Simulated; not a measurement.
# Pr2Nd2S4O2, a composed functional: a self-consistent calculation at fixed positions

Program: an electronic-structure code (development build), plane waves with its own PAW datasets. The cell is a known structure type with other elements put in, then strained and with its atoms displaced. It was generated, and needn't be a real material.

## Input

Lengths are in Å, energies in eV and positions fractional. Keys for the starting density, mixing and convergence are left out.

```yaml
crystal:
  lattice:
    - [4.124548, -0.0278, 0.010652]
    - [-0.027846, 4.139776, -0.035975]
    - [0.033885, -0.114252, 13.056686]
  atoms:
    - { symbol: Pr, position: [0.245561, 0.252165, 0.094628] }
    - { symbol: Pr, position: [0.761758, 0.749456, 0.902656] }
    - { symbol: Nd, position: [0.250328, 0.259249, 0.609417] }
    - { symbol: Nd, position: [0.75768, 0.748895, 0.394243] }
    - { symbol: S, position: [0.249552, 0.244628, 0.412481] }
    - { symbol: S, position: [0.751158, 0.753588, 0.583901] }
    - { symbol: S, position: [0.2544, 0.256319, 0.79972] }
    - { symbol: S, position: [0.741354, 0.745568, 0.204239] }
    - { symbol: O, position: [0.757367, 0.252745, 0.001103] }
    - { symbol: O, position: [0.253277, 0.750363, 0.000845] }
kpoints:
  mp_grid: { grid: [5, 4, 2], shift: [0.5, 0.0, 0.5] }
magnetization:
  spin_polarized: false
scf:
  occupations: { method: fermi_dirac }
  lower_state_search: standard
hamiltonian:
  pseudopotentials: { kind: paw }
  xc: { exchange: r2scan, correlation: pbesol }
basis:
  ecutwfc: 500
```

## Result

- Free energy: -33417.6530 eV per cell, -3341.7653 eV per atom (its zero depends on the PAW datasets)
- Energy extrapolated to zero smearing: -33417.0414 eV per cell
- Valence electrons: 90
- k-points at the start of the run: 20
- Spin: not polarised

Electrons near each atom are the smooth valence density's integral over a sphere (radii in Å: Pr 1.40, Nd 1.40, S 1.32, O 0.95). The spheres may overlap, only waves up to 11 Å⁻¹ are summed, and the values aren't ionic charges.

| Atom | Electrons |
|---|---|
| Pr 1 | 10.26 |
| Pr 2 | 10.25 |
| Nd 3 | 11.62 |
| Nd 4 | 11.66 |
| S 5 | 5.50 |
| S 6 | 5.54 |
| S 7 | 5.44 |
| S 8 | 5.43 |
| O 9 | 5.70 |
| O 10 | 5.70 |

Long-wave Fourier components of the smooth valence density, as its integral over the cell times exp(-iG·r), in electrons:

| h k l | d, Å | Re | Im |
|---|---|---|---|
| 0 0 1 | 13.055 | 4.91 | 0.17 |
| 0 0 2 | 6.527 | 20.3 | 0.20 |
| 0 0 3 | 4.352 | 8.84 | -0.32 |
| 0 1 0 | 4.139 | -0.85 | 0.02 |
| 1 0 0 | 4.124 | 1.06 | -0.04 |
| 0 1 -1 | 3.965 | -5.81 | -0.03 |
| 1 0 1 | 3.938 | 6.13 | -0.29 |
| 1 0 -1 | 3.927 | -5.46 | -0.38 |
| 0 1 1 | 3.926 | 5.74 | -0.64 |
| 0 1 -2 | 3.523 | 18.1 | -0.29 |
| 1 0 2 | 3.494 | -17.2 | 0.87 |
| 1 0 -2 | 3.479 | 18.5 | -0.54 |
| 0 1 2 | 3.468 | -17.7 | 0.64 |
| 0 0 4 | 3.264 | -13.5 | -0.22 |

This state isn't known to be the ground state.
